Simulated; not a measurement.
# CH4, PBEsol: a self-consistent calculation at fixed positions

Program: an electronic-structure code (development build), plane waves with its own PAW datasets. The system is an isolated atom, molecule or cluster in a periodic box.

## Input

Lengths are in Å, energies in eV and positions fractional. Keys for the starting density, mixing and convergence are left out.

```yaml
crystal:
  lattice:
    - [9.85443, 0.0, 0.0]
    - [0.0, 9.785113, 0.0]
    - [0.0, 0.0, 10.031153]
  atoms:
    - { symbol: C, position: [0.529898274, 0.457298119, 0.50320647] }
    - { symbol: H, position: [0.524871834, 0.576939317, 0.501991672] }
    - { symbol: H, position: [0.420084868, 0.429730114, 0.501735423] }
    - { symbol: H, position: [0.568931608, 0.424795664, 0.412684054] }
    - { symbol: H, position: [0.579915132, 0.423060683, 0.587315946] }
kpoints:
  mp_grid: { grid: [1, 1, 1], shift: [0.0, 0.0, 0.0] }
magnetization:
  spin_polarized: false
scf:
  occupations: { method: gaussian, width: 0.0381 }
  lower_state_search: "off"
hamiltonian:
  pseudopotentials: { kind: paw }
  xc: pbesol
basis:
  ecutwfc: 420
```

## Result

- Free energy: -310.1396 eV per cell, -62.0279 eV per atom (its zero depends on the PAW datasets)
- Energy extrapolated to zero smearing: -310.1396 eV per cell
- Valence electrons: 8
- k-points at the start of the run: 1
- Spin: not polarised

Electrons near each atom are the smooth valence density's integral over a sphere (radii in Å: C 1.06, H 0.66). The spheres may overlap, only waves up to 11 Å⁻¹ are summed, and the values aren't ionic charges.

| Atom | Electrons |
|---|---|
| C 1 | 4.61 |
| H 2 | 0.77 |
| H 3 | 0.84 |
| H 4 | 0.93 |
| H 5 | 0.94 |

Long-wave Fourier components of the smooth valence density, as its integral over the cell times exp(-iG·r), in electrons:

| h k l | d, Å | Re | Im |
|---|---|---|---|
| 0 0 1 | 10.031 | -7.39 | 0.10 |
| 1 0 0 | 9.854 | -7.25 | 1.26 |
| 0 1 0 | 9.785 | -7.09 | -1.85 |
| 1 0 1 | 7.030 | 6.68 | -1.19 |
| 1 0 -1 | 7.030 | 6.74 | -1.02 |
| 0 1 1 | 7.005 | 6.59 | 1.57 |
| 0 1 -1 | 7.005 | 6.54 | 1.75 |
| 1 1 0 | 6.944 | 6.74 | 0.51 |
| 1 -1 0 | 6.944 | 6.14 | -2.75 |
| 1 1 1 | 5.709 | -6.20 | -0.40 |
| 1 1 -1 | 5.709 | -6.22 | -0.57 |
| 1 -1 1 | 5.709 | -5.69 | 2.51 |
| 1 -1 -1 | 5.709 | -5.77 | 2.38 |
| 0 0 2 | 5.016 | 5.84 | -0.18 |

This state isn't known to be the ground state.
